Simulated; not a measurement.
# CoNaH3C4B2N2, BLYP: a self-consistent calculation at fixed positions

Program: an electronic-structure code (development build), plane waves with its own PAW datasets. The cell is a stack of two films. It was generated, and needn't be a real material.

## Input

Lengths are in Å, energies in eV and positions fractional. Keys for the starting density, mixing and convergence are left out.

```yaml
crystal:
  lattice:
    - [3.444465, -0.058999, 0.108184]
    - [-0.059379, 3.577695, -0.038268]
    - [0.224431, -0.07888, 7.565889]
  atoms:
    - { symbol: Co, position: [0.296881, 0.704668, 0.131011] }
    - { symbol: Na, position: [0.783142, 0.217184, 0.346158] }
    - { symbol: H, position: [0.304009, 0.708535, 0.339428] }
    - { symbol: H, position: [0.813906, 0.729802, 0.124079] }
    - { symbol: H, position: [0.304658, 0.245096, 0.143183] }
    - { symbol: C, position: [0.826201, 0.627684, 0.518777] }
    - { symbol: C, position: [0.935735, 0.142335, 0.751035] }
    - { symbol: B, position: [0.388355, 0.151905, 0.524447] }
    - { symbol: B, position: [0.357075, 0.615242, 0.780594] }
    - { symbol: "N", position: [0.617605, 0.352274, 0.896497] }
    - { symbol: "N", position: [0.109482, 0.402312, 0.63316] }
    - { symbol: C, position: [0.155772, 0.8921, 0.907002] }
    - { symbol: C, position: [0.62865, 0.914108, 0.659032] }
kpoints:
  mp_grid: { grid: [5, 5, 3], shift: [0.0, 0.0, 0.0] }
magnetization:
  spin_polarized: false
scf:
  occupations: { method: tetrahedron }
  lower_state_search: "off"
hamiltonian:
  pseudopotentials: { kind: paw }
  xc: blyp
basis:
  ecutwfc: 420
```

## Result

- Free energy: -8747.5654 eV per cell, -672.8896 eV per atom (its zero depends on the PAW datasets)
- Valence electrons: 61
- k-points at the start of the run: 38
- Spin: not polarised

Electrons near each atom are the smooth valence density's integral over a sphere (radii in Å: Co 1.39, Na 1.40, H 0.66, C 1.06, B 1.15, N 1.02). The spheres may overlap, only waves up to 11 Å⁻¹ are summed, and the values aren't ionic charges.

| Atom | Electrons |
|---|---|
| Co 1 | 17.08 |
| Na 2 | 9.13 |
| H 3 | 0.65 |
| H 4 | 0.66 |
| H 5 | 0.65 |
| C 6 | 3.93 |
| C 7 | 4.55 |
| B 8 | 3.36 |
| B 9 | 4.03 |
| N 10 | 4.80 |
| N 11 | 5.58 |
| C 12 | 3.85 |
| C 13 | 4.51 |

Long-wave Fourier components of the smooth valence density, as its integral over the cell times exp(-iG·r), in electrons:

| h k l | d, Å | Re | Im |
|---|---|---|---|
| 0 0 1 | 7.554 | 2.93 | -2.57 |
| 0 0 2 | 3.777 | -3.50 | -8.37 |
| 0 1 0 | 3.576 | -4.03 | 4.44 |
| 1 0 0 | 3.438 | -1.72 | -5.65 |
| 0 1 -1 | 3.257 | -8.20 | 9.65 |
| 0 1 1 | 3.208 | 4.32 | 12.8 |
| 1 0 1 | 3.203 | -9.37 | -10.1 |
| 1 0 -1 | 3.060 | -0.78 | -14.9 |
| 1 0 2 | 2.623 | -17.8 | 1.90 |
| 0 1 -2 | 2.622 | -18.2 | -2.64 |
| 0 1 2 | 2.572 | 14.6 | 6.53 |
| 1 -1 0 | 2.520 | -15.2 | 8.40 |
| 0 0 3 | 2.518 | -3.62 | -4.52 |
| 1 0 -2 | 2.469 | 15.4 | -2.31 |

This state isn't known to be the ground state.
